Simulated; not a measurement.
# S2NaCr, BLYP: a self-consistent calculation at fixed positions

Program: an electronic-structure code (development build), plane waves with its own PAW datasets. The cell is a crystal's, with a point defect. It was generated, and needn't be a real material.

## Input

Lengths are in Å, energies in eV and positions fractional. Keys for the starting density, mixing and convergence are left out.

```yaml
crystal:
  lattice:
    - [-0.00518, -1.736155, 2.89366]
    - [0.866614, -3.286278, -0.02788]
    - [6.945144, 0.104176, 0.051215]
  atoms:
    - { symbol: S, position: [0.988254, 0.992527, 0.007402] }
    - { symbol: Na, position: [0.502542, 0.999561, 0.500319] }
    - { symbol: S, position: [0.259691, 0.455032, 0.798766] }
    - { symbol: Cr, position: [0.763605, 0.517227, 0.220164] }
kpoints:
  mp_grid: { grid: [6, 6, 3], shift: [0.5, 0.0, 0.0] }
magnetization:
  spin_polarized: false
scf:
  occupations: { method: fermi_dirac, width: 0.0641 }
  lower_state_search: "off"
hamiltonian:
  pseudopotentials: { kind: paw }
  xc: blyp
basis:
  ecutwfc: 420
```

## Result

- Free energy: -6683.7296 eV per cell, -1670.9324 eV per atom (its zero depends on the PAW datasets)
- Energy extrapolated to zero smearing: -6683.6927 eV per cell
- Valence electrons: 35
- k-points at the start of the run: 54
- Spin: not polarised

Electrons near each atom are the smooth valence density's integral over a sphere (radii in Å: S 1.32, Na 1.40, Cr 1.40). The spheres may overlap, only waves up to 11 Å⁻¹ are summed, and the values aren't ionic charges.

| Atom | Electrons |
|---|---|
| S 1 | 5.48 |
| Na 2 | 8.53 |
| S 3 | 5.33 |
| Cr 4 | 13.27 |

Long-wave Fourier components of the smooth valence density, as the integral over the cell of the density times exp(-iG·r), in electrons:

| h k l | d, Å | Re | Im |
|---|---|---|---|
| 0 0 1 | 6.673 | 0.67 | -7.88 |
| 0 0 2 | 3.337 | -2.00 | -2.43 |
| 0 1 1 | 2.928 | -4.92 | 6.65 |
| 1 0 0 | 2.912 | -3.52 | 6.91 |
| 1 1 0 | 2.894 | -6.49 | -6.15 |
| 0 1 0 | 2.846 | -2.45 | 0.55 |
| 1 0 -1 | 2.820 | -2.18 | 2.17 |
| 1 1 1 | 2.803 | -2.53 | 0.23 |
| 0 1 2 | 2.541 | 17.8 | 1.55 |
| 1 0 1 | 2.539 | 18.0 | 0.18 |
| 1 1 -1 | 2.529 | 17.2 | -1.95 |
| 0 1 -1 | 2.390 | -7.63 | -6.05 |
| 1 0 -2 | 2.368 | -8.79 | -5.31 |
| 1 1 2 | 2.356 | -6.43 | 6.36 |

This state isn't known to be the ground state. Spin polarisation was switched off, and a magnetic state may lie much lower.
